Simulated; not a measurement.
# Ni2SrO2, PBEsol: a self-consistent calculation at fixed positions

Program: an electronic-structure code (development build), plane waves with its own PAW datasets. The cell is a known structure type with other elements put in, then strained and with its atoms displaced. It was generated, and needn't be a real material.

## Input

Lengths are in Å, energies in eV and positions fractional. Keys for the starting density, mixing and convergence are left out.

```yaml
crystal:
  lattice:
    - [0.124723, 3.745471, 0.035756]
    - [3.722347, 0.124723, -0.052568]
    - [1.987039, 1.891903, -4.538712]
  atoms:
    - { symbol: Ni, position: [0.745159, 0.234739, 0.514323] }
    - { symbol: Ni, position: [0.28036, 0.742311, 0.499116] }
    - { symbol: Sr, position: [0.997167, 0.988237, 0.008806] }
    - { symbol: O, position: [0.362609, 0.38149, 0.240009] }
    - { symbol: O, position: [0.630322, 0.642403, 0.736597] }
kpoints:
  mp_grid: { grid: [5, 5, 4], shift: [0.5, 0.0, 0.0] }
magnetization:
  spin_polarized: false
scf:
  occupations: { method: methfessel_paxton, width: 0.1198 }
  lower_state_search: "off"
hamiltonian:
  pseudopotentials: { kind: paw }
  xc: pbesol
basis:
  ecutwfc: 420
```

## Result

- Free energy: -16221.5516 eV per cell, -3244.3103 eV per atom (its zero depends on the PAW datasets)
- Energy extrapolated to zero smearing: -16221.5502 eV per cell
- Valence electrons: 58
- k-points at the start of the run: 51
- Spin: not polarised

Electrons near each atom are the smooth valence density's integral over a sphere (radii in Å: Ni 1.38, Sr 1.40, O 0.95). The spheres may overlap, only waves up to 11 Å⁻¹ are summed, and the values aren't ionic charges.

| Atom | Electrons |
|---|---|
| Ni 1 | 17.71 |
| Ni 2 | 17.69 |
| Sr 3 | 8.15 |
| O 4 | 5.49 |
| O 5 | 5.51 |

Long-wave Fourier components of the smooth valence density, as its integral over the cell times exp(-iG·r), in electrons:

| h k l | d, Å | Re | Im |
|---|---|---|---|
| 0 0 1 | 4.528 | -24.7 | 0.93 |
| 1 0 0 | 3.481 | -4.16 | 0.19 |
| 0 1 1 | 3.473 | -0.79 | 0.17 |
| 1 0 1 | 3.431 | 0.17 | -1.06 |
| 0 1 0 | 3.402 | -0.48 | 0.89 |
| 1 1 1 | 2.728 | -13.5 | 1.63 |
| 1 -1 0 | 2.551 | -13.1 | 4.35 |
| 0 1 2 | 2.377 | 6.53 | 0.29 |
| 1 0 -1 | 2.373 | 12.4 | -0.23 |
| 1 1 2 | 2.344 | 27.4 | -2.21 |
| 1 1 0 | 2.330 | 26.0 | 0.15 |
| 1 0 2 | 2.325 | 7.45 | 0.52 |
| 0 1 -1 | 2.310 | 6.47 | -0.54 |
| 0 0 2 | 2.264 | 19.0 | -3.31 |

This state isn't known to be the ground state.
